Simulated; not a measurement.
# Ge7Ho4Pt4, r2SCAN +U: a self-consistent calculation at fixed positions

Program: an electronic-structure code (development build), plane waves with its own PAW datasets. The cell is a crystal's, with a point defect. It was generated, and needn't be a real material.

## Input

Lengths are in Å, energies in eV and positions fractional. Keys for the starting density, mixing and convergence are left out.

```yaml
crystal:
  lattice:
    - [0.02433, 0.015263, 8.833577]
    - [4.426061, -0.030778, 0.012041]
    - [2.142657, 8.379033, -4.396482]
  atoms:
    - { symbol: Ge, position: [0.64643, 0.195881, 0.606072] }
    - { symbol: Ge, position: [0.053907, 0.824651, 0.410594] }
    - { symbol: Ge, position: [0.371319, 0.800866, 0.410593] }
    - { symbol: Ge, position: [0.944646, 0.203933, 0.582641] }
    - { symbol: Ge, position: [0.065491, 0.419496, 0.146021] }
    - { symbol: Ge, position: [0.92301, 0.582082, 0.841887] }
    - { symbol: Ho, position: [0.700934, 0.807576, 0.399283] }
    - { symbol: Ho, position: [0.295277, 0.204549, 0.594128] }
    - { symbol: Ho, position: [0.268649, 0.990018, 0.995884] }
    - { symbol: Ho, position: [0.732242, 0.980681, 0.000336] }
    - { symbol: Pt, position: [0.382781, 0.366122, 0.28659] }
    - { symbol: Pt, position: [0.091327, 0.64194, 0.717683] }
    - { symbol: Pt, position: [0.621843, 0.620366, 0.70478] }
    - { symbol: Pt, position: [0.917693, 0.353336, 0.292018] }
    - { symbol: Ge, position: [0.42214, 0.571582, 0.846948] }
kpoints:
  mp_grid: { grid: [3, 4, 2], shift: [0.0, 0.5, 0.5] }
magnetization:
  spin_polarized: false
scf:
  occupations: { method: fermi_dirac }
hamiltonian:
  pseudopotentials: { kind: paw }
  xc: r2scan
  hubbard:
    projectors: all-electron-ortho-atomic
    sites: [{ species: Ho, l: f, u: 3.48, j: 0.77 }]
basis:
  ecutwfc: 500
```

## Result

- Free energy: -125584.7907 eV per cell, -8372.3194 eV per atom (its zero depends on the PAW datasets)
- Energy extrapolated to zero smearing: -125584.4910 eV per cell
- Valence electrons: 254
- k-points at the start of the run: 12
- Spin: not polarised

Electrons near each atom are the smooth valence density's integral over a sphere (radii in Å: Ge 1.40, Ho 1.40, Pt 1.40). The spheres may overlap, only waves up to 11 Å⁻¹ are summed, and the values aren't ionic charges.

| Atom | Electrons |
|---|---|
| Ge 1 | 13.17 |
| Ge 2 | 13.07 |
| Ge 3 | 13.06 |
| Ge 4 | 13.05 |
| Ge 5 | 13.13 |
| Ge 6 | 13.27 |
| Ho 7 | 18.85 |
| Ho 8 | 18.92 |
| Ho 9 | 18.70 |
| Ho 10 | 18.71 |
| Pt 11 | 17.08 |
| Pt 12 | 17.23 |
| Pt 13 | 17.27 |
| Pt 14 | 17.22 |
| Ge 15 | 12.95 |

Eigenvalues of the Hubbard occupation matrices (for one spin):

- Ho 7 4f: 0.03 0.25 0.99 1.00 1.00 1.00 1.00
- Ho 8 4f: 0.02 0.25 0.99 0.99 1.00 1.00 1.00
- Ho 9 4f: 0.02 0.26 1.00 1.00 1.00 1.00 1.00
- Ho 10 4f: 0.02 0.27 1.00 1.00 1.00 1.00 1.00

Long-wave Fourier components of the smooth valence density, as its integral over the cell times exp(-iG·r), in electrons:

| h k l | d, Å | Re | Im |
|---|---|---|---|
| 0 0 1 | 8.401 | -30.6 | 11.9 |
| 1 0 0 | 7.830 | 8.10 | -4.86 |
| 1 0 -1 | 7.808 | 7.72 | 5.07 |
| 1 0 1 | 4.738 | 0.16 | -12.2 |
| 1 0 -2 | 4.723 | -1.88 | 8.74 |
| 2 0 -1 | 4.417 | -37.4 | 4.62 |
| 0 1 0 | 4.295 | -8.31 | 5.82 |
| 0 1 1 | 4.265 | -10.6 | -4.17 |
| 0 0 2 | 4.201 | 1.60 | 11.3 |
| 1 1 0 | 3.966 | -23.7 | -1.53 |
| 1 -1 -1 | 3.948 | -31.7 | 0.20 |
| 2 0 0 | 3.915 | -9.14 | 9.58 |
| 2 0 -2 | 3.904 | -11.6 | -8.69 |
| 1 1 -1 | 3.601 | -3.10 | -7.18 |

This state isn't known to be the ground state.
